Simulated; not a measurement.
# Cu2Sc2O4, r2SCAN: a self-consistent calculation at fixed positions

Program: an electronic-structure code (development build), plane waves with its own PAW datasets. The cell matches entry 4000157 of the Crystallography Open Database, at 1.031 times its volume per atom.

## Input

Lengths are in Å, energies in eV and positions fractional. Keys for the starting density, mixing and convergence are left out.

```yaml
crystal:
  lattice:
    - [3.24902698, 0.0, 0.0]
    - [-1.62451349, 2.81374242, 0.0]
    - [0.0, 0.0, 11.52509058]
  atoms:
    - { symbol: Cu, position: [0.3333, 0.6667, 0.25] }
    - { symbol: Cu, position: [0.6666, 0.3333, 0.75] }
    - { symbol: Sc, position: [0.0, 0.0, 0.0] }
    - { symbol: Sc, position: [0.0, 0.0, 0.5] }
    - { symbol: O, position: [0.3333, 0.6667, 0.08941] }
    - { symbol: O, position: [0.6666, 0.3333, 0.58941] }
    - { symbol: O, position: [0.3333, 0.6667, 0.41059] }
    - { symbol: O, position: [0.6667, 0.3334, 0.91059] }
kpoints:
  mp_grid: { grid: [6, 6, 2], shift: [0.0, 0.0, 0.0] }
magnetization:
  spin_polarized: true
scf:
  occupations: { method: fermi_dirac }
hamiltonian:
  pseudopotentials: { kind: paw }
  xc: r2scan
basis:
  ecutwfc: 500
```

## Result

- Free energy: -19828.2960 eV per cell, -2478.5370 eV per atom (its zero depends on the PAW datasets)
- Energy extrapolated to zero smearing: -19828.2960 eV per cell
- Valence electrons: 84
- k-points at the start of the run: 40
- Spin: collinear, with every site's spin moment under 0.01 μB

Electrons near each atom are the smooth valence density's integral over a sphere (radii in Å: Cu 1.40, Sc 1.40, O 0.95). The spheres may overlap, only waves up to 11 Å⁻¹ are summed, and the values aren't ionic charges.

| Atom | Electrons |
|---|---|
| Cu 1 | 18.93 |
| Cu 2 | 18.93 |
| Sc 3 | 9.84 |
| Sc 4 | 9.84 |
| O 5 | 5.78 |
| O 6 | 5.78 |
| O 7 | 5.78 |
| O 8 | 5.78 |

Long-wave Fourier components of the smooth valence density, as its integral over the cell times exp(-iG·r), in electrons:

| h k l | d, Å | Re | Im |
|---|---|---|---|
| 0 0 2 | 5.763 | -7.11 | 0.00 |
| 0 0 4 | 2.881 | 29.8 | 0.00 |
| 0 1 0 | 2.814 | -11.0 | 0.00 |
| 1 0 0 | 2.814 | -11.0 | -0.01 |
| 1 -1 0 | 2.814 | -11.0 | -0.01 |
| 0 1 1 | 2.733 | 31.9 | 0.00 |
| 0 1 -1 | 2.733 | -31.9 | 0.00 |
| 1 0 1 | 2.733 | -31.9 | -0.01 |
| 1 0 -1 | 2.733 | 31.9 | 0.01 |
| 1 -1 1 | 2.733 | 31.9 | 0.01 |
| 1 -1 -1 | 2.733 | -31.9 | -0.01 |
| 0 1 2 | 2.528 | 20.6 | 0.00 |
| 0 1 -2 | 2.528 | 20.6 | 0.00 |
| 1 0 2 | 2.528 | 20.6 | 0.01 |

This state isn't known to be the ground state.
